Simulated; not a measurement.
# O4Pa4, a composed functional: a self-consistent calculation at fixed positions

Program: an electronic-structure code (development build), plane waves with its own PAW datasets. The cell is strained, with displaced atoms. It was generated, and needn't be a real material.

## Input

Lengths are in Å, energies in eV and positions fractional. Keys for the starting density, mixing and convergence are left out.

```yaml
crystal:
  lattice:
    - [-2.44861, 2.433043, 4.866342]
    - [2.440224, -2.443645, 4.86745]
    - [2.425534, 2.419462, -0.004747]
  atoms:
    - { symbol: O, position: [0.22184, 0.251662, 0.996335] }
    - { symbol: O, position: [0.234939, 0.73088, 0.478222] }
    - { symbol: O, position: [0.780744, 0.235124, 0.522112] }
    - { symbol: O, position: [0.786218, 0.756159, 0.988106] }
    - { symbol: Pa, position: [0.010141, 0.981414, 0.995195] }
    - { symbol: Pa, position: [0.966069, 0.482954, 0.493673] }
    - { symbol: Pa, position: [0.472238, 0.033177, 0.567892] }
    - { symbol: Pa, position: [0.476598, 0.514131, 0.992955] }
kpoints:
  mp_grid: { grid: [3, 3, 5], shift: [0.5, 0.0, 0.5] }
magnetization:
  spin_polarized: false
scf:
  occupations: { method: fermi_dirac }
  lower_state_search: "off"
hamiltonian:
  pseudopotentials: { kind: paw }
  xc: { exchange: r2scan, correlation: pbesol }
basis:
  ecutwfc: 500
```

## Result

- Free energy: -56982.3900 eV per cell, -7122.7987 eV per atom (its zero depends on the PAW datasets)
- Energy extrapolated to zero smearing: -56982.2097 eV per cell
- Valence electrons: 76
- k-points at the start of the run: 23
- Spin: not polarised

Electrons near each atom are the smooth valence density's integral over a sphere (radii in Å: O 0.95, Pa 1.40). The spheres may overlap, only waves up to 11 Å⁻¹ are summed, and the values aren't ionic charges.

| Atom | Electrons |
|---|---|
| O 1 | 5.88 |
| O 2 | 5.85 |
| O 3 | 5.87 |
| O 4 | 5.84 |
| Pa 5 | 10.10 |
| Pa 6 | 10.10 |
| Pa 7 | 9.99 |
| Pa 8 | 9.98 |

Long-wave Fourier components of the smooth valence density, as the integral over the cell of the density times exp(-iG·r), in electrons:

| h k l | d, Å | Re | Im |
|---|---|---|---|
| 0 1 0 | 5.633 | -0.17 | -1.07 |
| 1 0 0 | 5.631 | 3.75 | -1.82 |
| 1 1 0 | 4.867 | 0.55 | -0.39 |
| 1 -1 0 | 3.453 | 0.22 | -1.13 |
| 0 0 1 | 3.426 | 0.62 | 3.15 |
| 1 2 0 | 2.937 | -3.66 | 3.80 |
| 2 1 0 | 2.936 | -0.26 | -2.44 |
| 1 0 -1 | 2.932 | 1.17 | 0.80 |
| 0 1 1 | 2.928 | 2.15 | 4.44 |
| 0 1 -1 | 2.926 | -0.49 | 0.23 |
| 1 0 1 | 2.922 | -0.81 | -3.10 |
| 0 2 0 | 2.816 | -0.75 | -1.96 |
| 2 0 0 | 2.816 | 0.02 | 5.04 |
| 1 1 -1 | 2.805 | -0.52 | 3.23 |

This state isn't known to be the ground state.
